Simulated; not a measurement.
# PBF4, a composed functional: a self-consistent calculation at fixed positions

Program: an electronic-structure code (development build), plane waves with its own PAW datasets. The cell is a known structure type with other elements put in, then strained and with its atoms displaced. It was generated, and needn't be a real material.

## Input

Lengths are in Å, energies in eV and positions fractional. Keys for the starting density, mixing and convergence are left out.

```yaml
crystal:
  lattice:
    - [-0.100817, 4.420577, -0.00531]
    - [4.80043, -0.100817, -0.012316]
    - [2.359245, 2.16395, -3.891275]
  atoms:
    - { symbol: P, position: [0.989796, 0.994964, 0.002656] }
    - { symbol: B, position: [0.744447, 0.251451, 0.518231] }
    - { symbol: F, position: [0.366795, 0.274721, 0.748951] }
    - { symbol: F, position: [0.760298, 0.140128, 0.243917] }
    - { symbol: F, position: [0.866785, 0.005212, 0.73198] }
    - { symbol: F, position: [0.022386, 0.643114, 0.244004] }
kpoints:
  mp_grid: { grid: [5, 5, 5], shift: [0.5, 0.0, 0.0] }
magnetization:
  spin_polarized: false
scf:
  occupations: { method: fermi_dirac }
  lower_state_search: "off"
hamiltonian:
  pseudopotentials: { kind: paw }
  xc: { exchange: r2scan, correlation: pbe }
basis:
  ecutwfc: 500
```

## Result

- Free energy: -4141.7636 eV per cell, -690.2939 eV per atom (its zero depends on the PAW datasets)
- Energy extrapolated to zero smearing: -4141.7336 eV per cell
- Valence electrons: 36
- k-points at the start of the run: 63
- Spin: not polarised

Electrons near each atom are the smooth valence density's integral over a sphere (radii in Å: P 1.39, B 1.15, F 0.96). The spheres may overlap, only waves up to 11 Å⁻¹ are summed, and the values aren't ionic charges.

| Atom | Electrons |
|---|---|
| P 1 | 8.13 |
| B 2 | 3.44 |
| F 3 | 6.90 |
| F 4 | 6.86 |
| F 5 | 6.95 |
| F 6 | 6.88 |

Long-wave Fourier components of the smooth valence density, as its integral over the cell times exp(-iG·r), in electrons:

| h k l | d, Å | Re | Im |
|---|---|---|---|
| 0 1 1 | 4.090 | 8.49 | 6.81 |
| 0 1 0 | 4.072 | 7.76 | -7.61 |
| 0 0 1 | 3.882 | 0.64 | 0.03 |
| 1 0 1 | 3.844 | 7.37 | -7.96 |
| 1 0 0 | 3.836 | 8.55 | 6.94 |
| 1 -1 0 | 3.323 | 0.63 | 1.18 |
| 1 1 1 | 3.181 | 0.06 | -1.14 |
| 1 -1 -1 | 2.527 | 2.16 | -14.4 |
| 1 -1 1 | 2.522 | 0.23 | 13.9 |
| 1 1 2 | 2.467 | 1.49 | -14.7 |
| 1 1 0 | 2.454 | 3.50 | 14.2 |
| 0 2 1 | 2.398 | -9.28 | 1.79 |
| 0 1 2 | 2.283 | -3.20 | 2.86 |
| 0 1 -1 | 2.273 | -4.37 | -2.93 |

This state isn't known to be the ground state.
